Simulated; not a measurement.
# CH3, a composed functional: a self-consistent calculation at fixed positions

Program: an electronic-structure code (development build), plane waves with its own PAW datasets. The system is an isolated atom, molecule or cluster in a periodic box.

## Input

Lengths are in Å, energies in eV and positions fractional. Keys for the starting density, mixing and convergence are left out.

```yaml
crystal:
  lattice:
    - [10.992527, 0.0, 0.0]
    - [0.0, 10.568115, 0.0]
    - [0.0, 0.0, 11.28674]
  atoms:
    - { symbol: C, position: [0.471419725, 0.534436795, 0.518775492], spin: 1.0 }
    - { symbol: H, position: [0.56821288, 0.514403424, 0.511299016], spin: 0.0 }
    - { symbol: H, position: [0.43178712, 0.464719173, 0.569949202], spin: 0.0 }
    - { symbol: H, position: [0.434756457, 0.535280827, 0.430050798], spin: 0.0 }
kpoints:
  mp_grid: { grid: [1, 1, 1], shift: [0.0, 0.0, 0.0] }
magnetization:
  spin_polarized: true
scf:
  occupations: { method: fermi_dirac }
hamiltonian:
  pseudopotentials: { kind: paw }
  xc: { exchange: { b88: 0.5, rpbe: 0.5 }, correlation: pbesol }
basis:
  ecutwfc: 420
```

## Result

- Free energy: -299.5997 eV per cell, -74.8999 eV per atom (its zero depends on the PAW datasets)
- Energy extrapolated to zero smearing: -299.5997 eV per cell
- Valence electrons: 7
- k-points at the start of the run: 1
- Spin: collinear
- Total spin moment of the cell: about 1.0 μB

Electrons near each atom are the smooth valence density's integral over a sphere (radii in Å: C 1.06, H 0.66). The spheres may overlap, only waves up to 11 Å⁻¹ are summed, and the values aren't ionic charges. The spin moments are the program's own, from other spheres that don't overlap.

| Atom | Electrons | Spin moment, μB |
|---|---|---|
| C 1 | 4.26 | 0.16 |
| H 2 | 0.88 | 0.00 |
| H 3 | 0.95 | 0.00 |
| H 4 | 0.89 | 0.00 |

Long-wave Fourier components of the smooth valence density, as its integral over the cell times exp(-iG·r), in electrons:

| h k l | d, Å | Re | Im |
|---|---|---|---|
| 0 0 1 | 11.287 | -6.54 | 0.55 |
| 1 0 0 | 10.992 | -6.43 | -1.08 |
| 0 1 0 | 10.568 | -6.56 | 0.96 |
| 1 0 1 | 7.875 | 6.08 | 0.46 |
| 1 0 -1 | 7.875 | 5.95 | 1.47 |
| 0 1 1 | 7.714 | 6.18 | -1.42 |
| 0 1 -1 | 7.714 | 6.09 | -0.41 |
| 1 1 0 | 7.618 | 6.14 | 0.10 |
| 1 -1 0 | 7.618 | 5.91 | 1.90 |
| 1 1 1 | 6.314 | -5.85 | 0.38 |
| 1 1 -1 | 6.314 | -5.65 | -0.47 |
| 1 -1 1 | 6.314 | -5.55 | -1.24 |
| 1 -1 -1 | 6.314 | -5.52 | -2.27 |
| 0 0 2 | 5.643 | 5.35 | -0.95 |

This state isn't known to be the ground state.
